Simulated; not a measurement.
# SmMo2SbO6, PBE: a self-consistent calculation at fixed positions

Program: an electronic-structure code (development build), plane waves with its own PAW datasets. The cell is a known structure type with other elements put in, at an estimated volume. It was generated, and needn't be a real material.

## Input

Lengths are in Å, energies in eV and positions fractional. Keys for the starting density, mixing and convergence are left out.

```yaml
crystal:
  lattice:
    - [0.0, 3.82631071, 3.82631071]
    - [3.82631071, 0.0, 3.82631071]
    - [3.82631071, 3.82631071, 0.0]
  atoms:
    - { symbol: Sm, position: [0.5, 0.5, 0.5] }
    - { symbol: Mo, position: [0.25, 0.25, 0.25] }
    - { symbol: Mo, position: [0.75, 0.75, 0.75] }
    - { symbol: Sb, position: [0.0, 0.0, 0.0] }
    - { symbol: O, position: [0.765, 0.235, 0.235] }
    - { symbol: O, position: [0.235, 0.765, 0.235] }
    - { symbol: O, position: [0.235, 0.765, 0.765] }
    - { symbol: O, position: [0.765, 0.235, 0.765] }
    - { symbol: O, position: [0.235, 0.235, 0.765] }
    - { symbol: O, position: [0.765, 0.765, 0.235] }
kpoints:
  mp_grid: { grid: [4, 4, 4], shift: [0.0, 0.0, 0.0] }
magnetization:
  spin_polarized: true
scf:
  occupations: { method: tetrahedron }
hamiltonian:
  pseudopotentials: { kind: paw }
  xc: pbe
basis:
  ecutwfc: 420
```

## Result

- Free energy: -28032.1773 eV per cell, -2803.2177 eV per atom (its zero depends on the PAW datasets)
- Valence electrons: 95
- k-points at the start of the run: 36 (the crystal's symmetry wasn't imposed)
- Spin: collinear
- Total spin moment of the cell: about -4.6 μB

Electrons near each atom are the smooth valence density's integral over a sphere (radii in Å: Sm 1.40, Mo 1.40, Sb 1.40, O 0.95). The spheres may overlap, only waves up to 11 Å⁻¹ are summed, and the values aren't ionic charges. The spin moments are the program's own, from other spheres that don't overlap.

| Atom | Electrons | Spin moment, μB |
|---|---|---|
| Sm 1 | 14.90 | -4.43 |
| Mo 2 | 12.15 | -3.12 |
| Mo 3 | 12.18 | 3.12 |
| Sb 4 | 16.18 | 0.00 |
| O 5 | 5.91 | 0.03 |
| O 6 | 5.92 | 0.02 |
| O 7 | 5.91 | 0.03 |
| O 8 | 5.92 | 0.02 |
| O 9 | 5.92 | 0.02 |
| O 10 | 5.92 | 0.02 |

Long-wave Fourier components of the smooth valence density, as its integral over the cell times exp(-iG·r), in electrons:

| h k l | d, Å | Re | Im |
|---|---|---|---|
| 0 1 0 | 4.418 | 2.49 | 0.02 |
| 1 0 0 | 4.418 | 2.49 | 0.02 |
| 1 1 1 | 4.418 | 2.49 | -0.02 |
| 0 0 1 | 4.418 | 2.49 | 0.02 |
| 1 1 0 | 3.826 | 12.5 | 0.00 |
| 0 1 1 | 3.826 | 12.5 | 0.00 |
| 1 0 1 | 3.826 | 12.5 | 0.00 |
| 1 2 1 | 2.706 | 21.6 | 0.00 |
| 1 -1 0 | 2.706 | 21.6 | 0.00 |
| 2 1 1 | 2.706 | 21.6 | 0.00 |
| 0 1 -1 | 2.706 | 21.6 | 0.00 |
| 1 0 -1 | 2.706 | 21.6 | 0.00 |
| 1 1 2 | 2.706 | 21.6 | 0.00 |
| 1 -1 1 | 2.307 | -0.05 | 0.00 |

This state isn't known to be the ground state. An open f shell has many self-consistent states, and a run often ends in a higher one.
